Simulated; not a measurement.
# O7Zn2V2, a composed functional: a self-consistent calculation at fixed positions

Program: an electronic-structure code (development build), plane waves with its own PAW datasets. The cell is strained, with displaced atoms. It was generated, and needn't be a real material.

## Input

Lengths are in Å, energies in eV and positions fractional. Keys for the starting density, mixing and convergence are left out.

```yaml
crystal:
  lattice:
    - [3.41924383, 4.1128426, 0.02786568]
    - [3.43931002, -4.12932563, -0.00094181]
    - [1.54249216, -0.02006403, -4.78378133]
  atoms:
    - { symbol: O, position: [0.40000664, 0.4070264, 0.79945648], spin: 0.0 }
    - { symbol: O, position: [0.58809486, 0.5888733, 0.2193131], spin: 0.0 }
    - { symbol: O, position: [0.36936525, 0.06035937, 0.29695345], spin: 0.0 }
    - { symbol: O, position: [0.9463696, 0.64911205, 0.68407815], spin: 0.0 }
    - { symbol: O, position: [0.63679041, 0.95258037, 0.71060621], spin: 0.0 }
    - { symbol: O, position: [0.07587414, 0.35738573, 0.2829911], spin: 0.0 }
    - { symbol: Zn, position: [0.32182902, 0.67086138, 0.51031453], spin: 0.0 }
    - { symbol: Zn, position: [0.68495956, 0.319389, 0.51126961], spin: 0.0 }
    - { symbol: V, position: [0.21697517, 0.21989228, 0.09719158], spin: 2.0 }
    - { symbol: V, position: [0.78172669, 0.76884893, 0.89012064], spin: 2.0 }
    - { symbol: O, position: [0.00544742, 0.01580176, 0.98069909], spin: 0.0 }
kpoints:
  mp_grid: { grid: [4, 4, 4], shift: [0.5, 0.0, 0.5] }
magnetization:
  spin_polarized: true
scf:
  occupations: { method: fermi_dirac }
hamiltonian:
  pseudopotentials: { kind: paw }
  xc: { exchange: r2scan, correlation: pbesol }
basis:
  ecutwfc: 500
```

## Result

- Free energy: -16496.1757 eV per cell, -1499.6523 eV per atom (its zero depends on the PAW datasets)
- Energy extrapolated to zero smearing: -16496.1757 eV per cell
- Valence electrons: 92
- k-points at the start of the run: 32
- Spin: collinear, with every site's spin moment under 0.01 μB

Electrons near each atom are the smooth valence density's integral over a sphere (radii in Å: O 0.95, Zn 1.40, V 1.40). The spheres may overlap, only waves up to 11 Å⁻¹ are summed, and the values aren't ionic charges.

| Atom | Electrons |
|---|---|
| O 1 | 5.90 |
| O 2 | 5.79 |
| O 3 | 5.84 |
| O 4 | 5.95 |
| O 5 | 5.87 |
| O 6 | 6.06 |
| Zn 7 | 11.41 |
| Zn 8 | 11.28 |
| V 9 | 16.49 |
| V 10 | 15.40 |
| O 11 | 5.86 |

Long-wave Fourier components of the smooth valence density, as the integral over the cell of the density times exp(-iG·r), in electrons:

| h k l | d, Å | Re | Im |
|---|---|---|---|
| 0 1 0 | 5.127 | -5.94 | -1.16 |
| 1 0 0 | 5.115 | -5.21 | -0.96 |
| 0 0 1 | 4.790 | -1.61 | 2.15 |
| 1 -1 0 | 4.121 | 16.7 | 0.64 |
| 0 1 1 | 4.019 | -3.89 | -1.21 |
| 1 0 1 | 3.990 | -4.21 | -0.65 |
| 1 1 0 | 3.268 | -6.82 | 0.32 |
| 1 1 1 | 3.186 | -40.1 | -0.07 |
| 1 0 -1 | 3.149 | 26.7 | -1.67 |
| 0 1 -1 | 3.141 | 26.7 | -1.91 |
| 1 -1 -1 | 3.135 | 31.9 | 0.84 |
| 1 -1 1 | 3.113 | 32.8 | 0.19 |
| 0 2 0 | 2.564 | -11.5 | -2.65 |
| 2 0 0 | 2.557 | -11.7 | -0.46 |

This state isn't known to be the ground state.
